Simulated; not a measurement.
# CsH2, revPBE0: a self-consistent calculation at fixed positions

Program: an electronic-structure code (development build), plane waves with its own PAW datasets. The system is an isolated atom, molecule or cluster in a periodic box.

## Input

Lengths are in Å, energies in eV and positions fractional. Keys for the starting density, mixing and convergence are left out.

```yaml
crystal:
  lattice:
    - [14.037068, 0.0, 0.0]
    - [0.0, 11.423134, 0.0]
    - [0.0, 0.0, 13.034135]
  atoms:
    - { symbol: Cs, position: [0.498074657, 0.500008539, 0.502190121] }
    - { symbol: H, position: [0.644286633, 0.562889438, 0.383084327] }
    - { symbol: H, position: [0.355713367, 0.437110562, 0.616915673] }
kpoints:
  mp_grid: { grid: [1, 1, 1], shift: [0, 0, 0] }
magnetization:
  spin_polarized: false
scf:
  occupations: { method: fermi_dirac, width: 0.0161 }
hamiltonian:
  pseudopotentials: { kind: paw }
  xc: revpbe0
basis:
  ecutwfc: 420
```

## Result

- Free energy: -5708.1017 eV per cell, -1902.7006 eV per atom (its zero depends on the PAW datasets)
- Valence electrons: 11
- k-points at the start of the run: 1
- Spin: not polarised

Electrons near each atom are the smooth valence density's integral over a sphere (radii in Å: Cs 1.40, H 0.66). The spheres may overlap, only waves up to 11 Å⁻¹ are summed, and the values aren't ionic charges.

| Atom | Electrons |
|---|---|
| Cs 1 | 6.68 |
| H 2 | 0.52 |
| H 3 | 0.52 |

Long-wave Fourier components of the smooth valence density, as its integral over the cell times exp(-iG·r), in electrons:

| h k l | d, Å | Re | Im |
|---|---|---|---|
| 1 0 0 | 14.037 | -9.49 | -0.10 |
| 0 0 1 | 13.034 | -9.77 | 0.11 |
| 0 1 0 | 11.423 | -10.1 | 0.00 |
| 1 0 1 | 9.551 | 9.99 | -0.01 |
| 1 0 -1 | 9.551 | 7.23 | 0.19 |
| 1 1 0 | 8.860 | 8.00 | 0.09 |
| 1 -1 0 | 8.860 | 9.55 | 0.09 |
| 0 1 1 | 8.591 | 9.67 | -0.10 |
| 0 1 -1 | 8.591 | 8.35 | 0.10 |
| 1 1 1 | 7.327 | -9.03 | 0.01 |
| 1 1 -1 | 7.327 | -5.81 | -0.18 |
| 1 -1 1 | 7.327 | -9.35 | 0.01 |
| 1 -1 -1 | 7.327 | -7.74 | -0.18 |
| 2 0 0 | 7.019 | 6.26 | 0.17 |

This state isn't known to be the ground state.
